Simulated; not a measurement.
# V4O4Cl4, PBE +U: a self-consistent calculation at fixed positions

Program: an electronic-structure code (development build), plane waves with its own PAW datasets. The cell is a known structure type with other elements put in, at an estimated volume. It was generated, and needn't be a real material.

## Input

Lengths are in Å, energies in eV and positions fractional. Keys for the starting density, mixing and convergence are left out.

```yaml
crystal:
  lattice:
    - [3.82190138, 8.1024298, 0.0]
    - [3.82190138, -8.1024298, 0.0]
    - [0.0, 0.0, 3.36327334]
  atoms:
    - { symbol: V, position: [0.0485, 0.9515, 0.5], spin: 2.0 }
    - { symbol: V, position: [0.5485, 0.4515, 0.5], spin: -2.0 }
    - { symbol: V, position: [0.2015, 0.2985, 0.0], spin: 2.0 }
    - { symbol: V, position: [0.7015, 0.7985, 0.0], spin: -2.0 }
    - { symbol: O, position: [0.4585, 0.5415, 0.0] }
    - { symbol: O, position: [0.9585, 0.0415, 0.0] }
    - { symbol: O, position: [0.2915, 0.2085, 0.5] }
    - { symbol: O, position: [0.7915, 0.7085, 0.5] }
    - { symbol: Cl, position: [0.1525, 0.8475, 0.0] }
    - { symbol: Cl, position: [0.6525, 0.3475, 0.0] }
    - { symbol: Cl, position: [0.0975, 0.4025, 0.5] }
    - { symbol: Cl, position: [0.5975, 0.9025, 0.5] }
kpoints:
  mp_grid: { grid: [3, 3, 5], shift: [0.0, 0.0, 0.0] }
magnetization:
  spin_polarized: true
scf:
  occupations: { method: fermi_dirac }
hamiltonian:
  pseudopotentials: { kind: paw }
  xc: pbe
  hubbard:
    projectors: all-electron-ortho-atomic
    sites: [{ species: V, l: d, u_eff: 5.28 }]
basis:
  ecutwfc: 420
```

## Result

- Free energy: -18235.6013 eV per cell, -1519.6334 eV per atom (its zero depends on the PAW datasets)
- Energy extrapolated to zero smearing: -18235.6013 eV per cell
- Valence electrons: 104
- k-points at the start of the run: 15
- Spin: collinear
- Total spin moment of the cell: about 0.0 μB

Electrons near each atom are the smooth valence density's integral over a sphere (radii in Å: V 1.40, O 0.95, Cl 1.28). The spheres may overlap, only waves up to 11 Å⁻¹ are summed, and the values aren't ionic charges. The spin moments are the program's own, from other spheres that don't overlap.

| Atom | Electrons | Spin moment, μB |
|---|---|---|
| V 1 | 12.52 | 1.51 |
| V 2 | 12.52 | -1.51 |
| V 3 | 12.52 | 1.51 |
| V 4 | 12.52 | -1.51 |
| O 5 | 5.79 | 0.02 |
| O 6 | 5.79 | -0.02 |
| O 7 | 5.79 | -0.02 |
| O 8 | 5.79 | 0.02 |
| Cl 9 | 6.28 | -0.03 |
| Cl 10 | 6.28 | 0.03 |
| Cl 11 | 6.28 | -0.03 |
| Cl 12 | 6.28 | 0.03 |

Long-wave Fourier components of the smooth valence density, as its integral over the cell times exp(-iG·r), in electrons:

| h k l | d, Å | Re | Im |
|---|---|---|---|
| 1 -1 0 | 8.102 | 50.4 | 0.00 |
| 2 -2 0 | 4.051 | 8.83 | 0.00 |
| 0 2 0 | 3.457 | 0.00 | 26.4 |
| 2 0 0 | 3.457 | 0.00 | -26.5 |
| 1 -1 1 | 3.106 | 0.00 | 14.2 |
| 1 -1 -1 | 3.106 | 0.00 | 14.2 |
| 1 -3 0 | 2.780 | 0.00 | -6.85 |
| 3 -1 0 | 2.780 | 0.00 | -6.87 |
| 3 -3 0 | 2.701 | 2.41 | 0.00 |
| 2 -2 1 | 2.588 | 0.00 | 48.3 |
| 2 -2 -1 | 2.588 | 0.00 | 48.3 |
| 1 1 1 | 2.525 | -2.37 | 0.00 |
| 1 1 -1 | 2.525 | -2.37 | 0.00 |
| 0 2 1 | 2.410 | -12.5 | 0.00 |

This state isn't known to be the ground state.
